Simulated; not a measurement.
# Hg2H2, PBE: a self-consistent calculation at fixed positions

Program: an electronic-structure code (development build), plane waves with its own PAW datasets. The cell is a known structure type with other elements put in, then strained and with its atoms displaced. It was generated, and needn't be a real material.

## Input

Lengths are in Å, energies in eV and positions fractional. Keys for the starting density, mixing and convergence are left out.

```yaml
crystal:
  lattice:
    - [-0.013113, 3.86087, 0.023668]
    - [3.747445, -0.013113, -0.007507]
    - [1.876123, 1.89564, -4.670389]
  atoms:
    - { symbol: Hg, position: [0.121288, 0.064514, 0.799566] }
    - { symbol: Hg, position: [0.934229, 0.935124, 0.166471] }
    - { symbol: H, position: [0.356027, 0.395309, 0.273062] }
    - { symbol: H, position: [0.659933, 0.601686, 0.715359] }
kpoints:
  mp_grid: { grid: [5, 5, 4], shift: [0.5, 0.0, 0.0] }
magnetization:
  spin_polarized: false
scf:
  occupations: { method: fermi_dirac }
  lower_state_search: "off"
hamiltonian:
  pseudopotentials: { kind: paw }
  xc: pbe
basis:
  ecutwfc: 420
```

## Result

- Free energy: -27638.1373 eV per cell, -6909.5343 eV per atom (its zero depends on the PAW datasets)
- Energy extrapolated to zero smearing: -27638.1278 eV per cell
- Valence electrons: 42
- k-points at the start of the run: 51
- Spin: not polarised

Electrons near each atom are the smooth valence density's integral over a sphere (radii in Å: Hg 1.40, H 0.66). The spheres may overlap, only waves up to 11 Å⁻¹ are summed, and the values aren't ionic charges.

| Atom | Electrons |
|---|---|
| Hg 1 | 21.10 |
| Hg 2 | 21.10 |
| H 3 | 0.53 |
| H 4 | 0.53 |

Long-wave Fourier components of the smooth valence density, as its integral over the cell times exp(-iG·r), in electrons:

| h k l | d, Å | Re | Im |
|---|---|---|---|
| 0 0 1 | 4.678 | 12.8 | 1.40 |
| 1 0 0 | 3.584 | 22.3 | -4.05 |
| 1 0 1 | 3.554 | 22.7 | -1.59 |
| 0 1 1 | 3.483 | 19.7 | 2.17 |
| 0 1 0 | 3.474 | 24.3 | 0.01 |
| 1 -1 0 | 2.698 | 23.2 | -3.97 |
| 1 1 1 | 2.680 | 23.5 | -1.48 |
| 1 0 -1 | 2.441 | -2.10 | 0.83 |
| 1 0 2 | 2.412 | -1.81 | -0.09 |
| 0 1 2 | 2.402 | -5.10 | -1.26 |
| 0 1 -1 | 2.393 | 1.27 | -0.06 |
| 1 -1 -1 | 2.349 | 4.07 | -1.27 |
| 0 0 2 | 2.339 | -13.5 | -2.80 |
| 1 1 0 | 2.331 | 10.4 | -1.83 |

This state isn't known to be the ground state.
